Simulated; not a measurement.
# NH3, PBE: a self-consistent calculation at fixed positions

Program: an electronic-structure code (development build), plane waves with its own PAW datasets. The system is an isolated atom, molecule or cluster in a periodic box.

## Input

Lengths are in Å, energies in eV and positions fractional. Keys for the starting density, mixing and convergence are left out.

```yaml
crystal:
  lattice:
    - [8.982597, 0.0, 0.0]
    - [0.0, 9.782337, 0.0]
    - [0.0, 0.0, 9.776625]
  atoms:
    - { symbol: "N", position: [0.459168903, 0.49302205, 0.477107806] }
    - { symbol: H, position: [0.495231331, 0.578369758, 0.421876569] }
    - { symbol: H, position: [0.470131903, 0.517189981, 0.578123431] }
    - { symbol: H, position: [0.540831097, 0.421630242, 0.456498528] }
kpoints:
  mp_grid: { grid: [1, 1, 1], shift: [0.0, 0.0, 0.0] }
magnetization:
  spin_polarized: false
scf:
  occupations: { method: fermi_dirac }
  lower_state_search: "off"
hamiltonian:
  pseudopotentials: { kind: paw }
  xc: pbe
basis:
  ecutwfc: 420
```

## Result

- Free energy: -432.6215 eV per cell, -108.1554 eV per atom (its zero depends on the PAW datasets)
- Energy extrapolated to zero smearing: -432.6215 eV per cell
- Valence electrons: 8
- k-points at the start of the run: 1
- Spin: not polarised

Electrons near each atom are the smooth valence density's integral over a sphere (radii in Å: N 1.02, H 0.66). The spheres may overlap, only waves up to 11 Å⁻¹ are summed, and the values aren't ionic charges.

| Atom | Electrons |
|---|---|
| N 1 | 5.39 |
| H 2 | 0.91 |
| H 3 | 0.96 |
| H 4 | 0.94 |

Long-wave Fourier components of the smooth valence density, as its integral over the cell times exp(-iG·r), in electrons:

| h k l | d, Å | Re | Im |
|---|---|---|---|
| 0 1 0 | 9.782 | -7.48 | -0.16 |
| 0 0 1 | 9.777 | -7.41 | -0.99 |
| 1 0 0 | 8.983 | -7.33 | -1.35 |
| 0 1 1 | 6.915 | 6.92 | 1.07 |
| 0 1 -1 | 6.915 | 6.94 | -0.70 |
| 1 1 0 | 6.616 | 6.87 | 1.43 |
| 1 -1 0 | 6.616 | 6.84 | 1.17 |
| 1 0 1 | 6.615 | 6.67 | 2.16 |
| 1 0 -1 | 6.615 | 6.91 | 0.36 |
| 1 1 1 | 5.479 | -6.26 | -2.18 |
| 1 1 -1 | 5.479 | -6.49 | -0.56 |
| 1 -1 1 | 5.479 | -6.23 | -1.86 |
| 1 -1 -1 | 5.479 | -6.46 | -0.26 |
| 0 2 0 | 4.891 | 6.13 | 0.28 |

This state isn't known to be the ground state.
